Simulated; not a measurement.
# SbMnRh, PBEsol with spin-orbit coupling: a self-consistent calculation at fixed positions

Program: an electronic-structure code (development build), plane waves with its own PAW datasets. The cell is a crystal's, with a point defect. It was generated, and needn't be a real material.

## Input

Lengths are in Å, energies in eV and positions fractional. Keys for the starting density, mixing and convergence are left out.

```yaml
crystal:
  lattice:
    - [0.03596, 3.224083, 3.131936]
    - [3.239586, -0.000885, 3.16878]
    - [3.173111, 3.194452, 0.06559]
  atoms:
    - { symbol: Sb, position: [0.002884, 0.007526, 0.007385] }
    - { symbol: Mn, position: [0.29419, 0.223846, 0.262512], spin: 4.5, spin_axis: [0.70466, 0.7094, 0.01457] }
    - { symbol: Rh, position: [0.50552, 0.509642, 0.493703], spin: -1, spin_axis: [0.70466, 0.7094, 0.01457] }
kpoints:
  mp_grid: { grid: [5, 5, 5], shift: [0.0, 0.5, 0.5] }
magnetization:
  noncollinear: true
  spin_orbit: true
scf:
  occupations: { method: fermi_dirac, width: 0.1402 }
hamiltonian:
  pseudopotentials: { kind: paw_fr }
  xc: pbesol
basis:
  ecutwfc: 420
```

## Result

- Free energy: -16618.9445 eV per cell, -5539.6482 eV per atom (its zero depends on the PAW datasets)
- Energy extrapolated to zero smearing: -16618.8509 eV per cell
- Valence electrons: 47
- k-points at the start of the run: 125
- Spin: spinor wavefunctions
- Total spin moment of the cell: about (-2.1, 0.8, 2.8) μB

Electrons near each atom are the smooth valence density's integral over a sphere (radii in Å: Sb 1.40, Mn 1.40, Rh 1.40). The spheres may overlap, only waves up to 11 Å⁻¹ are summed, and the values aren't ionic charges. The spin moments are the program's own, under a smooth weight round each atom that overlaps its neighbours', so an atom can show some of a neighbour's spin and they needn't add up to the total.

| Atom | Electrons | Spin moment (x, y, z), μB |
|---|---|---|
| Sb 1 | 13.08 | 0.03, -0.01, -0.04 |
| Mn 2 | 14.33 | -1.82, 0.67, 2.38 |
| Rh 3 | 16.00 | -0.18, 0.07, 0.24 |

Long-wave Fourier components of the smooth valence density, as its integral over the cell times exp(-iG·r), in electrons:

| h k l | d, Å | Re | Im |
|---|---|---|---|
| 0 1 0 | 3.702 | -0.20 | -11.1 |
| 1 1 1 | 3.701 | 0.05 | 10.9 |
| 1 0 0 | 3.644 | -5.26 | -10.8 |
| 0 0 1 | 3.599 | -3.00 | -12.3 |
| 1 0 1 | 3.209 | 10.5 | 3.25 |
| 0 1 1 | 3.187 | 9.75 | -2.03 |
| 1 1 0 | 3.116 | 9.53 | -0.44 |
| 1 -1 0 | 2.273 | 22.4 | -3.22 |
| 1 2 1 | 2.265 | 23.0 | -2.23 |
| 1 1 2 | 2.251 | 22.6 | -3.42 |
| 2 1 1 | 2.246 | 21.9 | -5.36 |
| 0 1 -1 | 2.225 | 22.4 | 1.22 |
| 1 0 -1 | 2.193 | 22.1 | -2.00 |
| 0 2 1 | 1.940 | -2.56 | 6.70 |

This state isn't known to be the ground state.
